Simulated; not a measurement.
# Ho4In2Ge4, LDA: a self-consistent calculation at fixed positions

Program: an electronic-structure code (development build), plane waves with its own PAW datasets. The cell matches entry 4000653 of the Crystallography Open Database, at 0.974 times its volume per atom.

## Input

Lengths are in Å, energies in eV and positions fractional. Keys for the starting density, mixing and convergence are left out.

```yaml
crystal:
  lattice:
    - [7.18270262, 0.0, 0.0]
    - [0.0, 7.18270262, 0.0]
    - [0.0, 0.0, 4.11798239]
  atoms:
    - { symbol: Ho, position: [0.17773, 0.67773, 0.5] }
    - { symbol: Ho, position: [0.32227, 0.17773, 0.5] }
    - { symbol: Ho, position: [0.82227, 0.32227, 0.5] }
    - { symbol: Ho, position: [0.67773, 0.82227, 0.5] }
    - { symbol: In, position: [0.0, 0.0, 0.0] }
    - { symbol: In, position: [0.5, 0.5, 0.0] }
    - { symbol: Ge, position: [0.37749, 0.87749, 0.0] }
    - { symbol: Ge, position: [0.12251, 0.37749, 0.0] }
    - { symbol: Ge, position: [0.62251, 0.12251, 0.0] }
    - { symbol: Ge, position: [0.87749, 0.62251, 0.0] }
kpoints:
  mp_grid: { grid: [3, 3, 5], shift: [0.5, 0.5, 0.0] }
magnetization:
  spin_polarized: false
scf:
  occupations: { method: fermi_dirac, width: 0.1182 }
hamiltonian:
  pseudopotentials: { kind: paw }
  xc: lda
basis:
  ecutwfc: 420
```

## Result

- Free energy: -72176.2870 eV per cell, -7217.6287 eV per atom (its zero depends on the PAW datasets)
- Energy extrapolated to zero smearing: -72174.6517 eV per cell
- Valence electrons: 166
- k-points at the start of the run: 9
- Spin: not polarised

Electrons near each atom are the smooth valence density's integral over a sphere (radii in Å: Ho 1.40, In 1.40, Ge 1.40). The spheres may overlap, only waves up to 11 Å⁻¹ are summed, and the values aren't ionic charges.

| Atom | Electrons |
|---|---|
| Ho 1 | 19.05 |
| Ho 2 | 19.05 |
| Ho 3 | 19.05 |
| Ho 4 | 19.05 |
| In 5 | 11.51 |
| In 6 | 11.51 |
| Ge 7 | 13.16 |
| Ge 8 | 13.16 |
| Ge 9 | 13.16 |
| Ge 10 | 13.16 |

Long-wave Fourier components of the smooth valence density, as its integral over the cell times exp(-iG·r), in electrons:

| h k l | d, Å | Re | Im |
|---|---|---|---|
| 1 1 0 | 5.079 | -17.5 | 0.00 |
| 1 -1 0 | 5.079 | -17.5 | 0.00 |
| 0 0 1 | 4.118 | -0.91 | 0.00 |
| 0 2 0 | 3.591 | -18.5 | 0.00 |
| 2 0 0 | 3.591 | -18.5 | 0.00 |
| 1 2 0 | 3.212 | -12.0 | 0.00 |
| 1 -2 0 | 3.212 | 12.0 | 0.00 |
| 2 1 0 | 3.212 | 12.0 | 0.00 |
| 2 -1 0 | 3.212 | -12.0 | 0.00 |
| 1 1 1 | 3.199 | 6.15 | 0.00 |
| 1 1 -1 | 3.199 | 6.15 | 0.00 |
| 1 -1 1 | 3.199 | 6.15 | 0.00 |
| 1 -1 -1 | 3.199 | 6.15 | 0.00 |
| 0 2 1 | 2.707 | 45.7 | 0.00 |

This state isn't known to be the ground state.
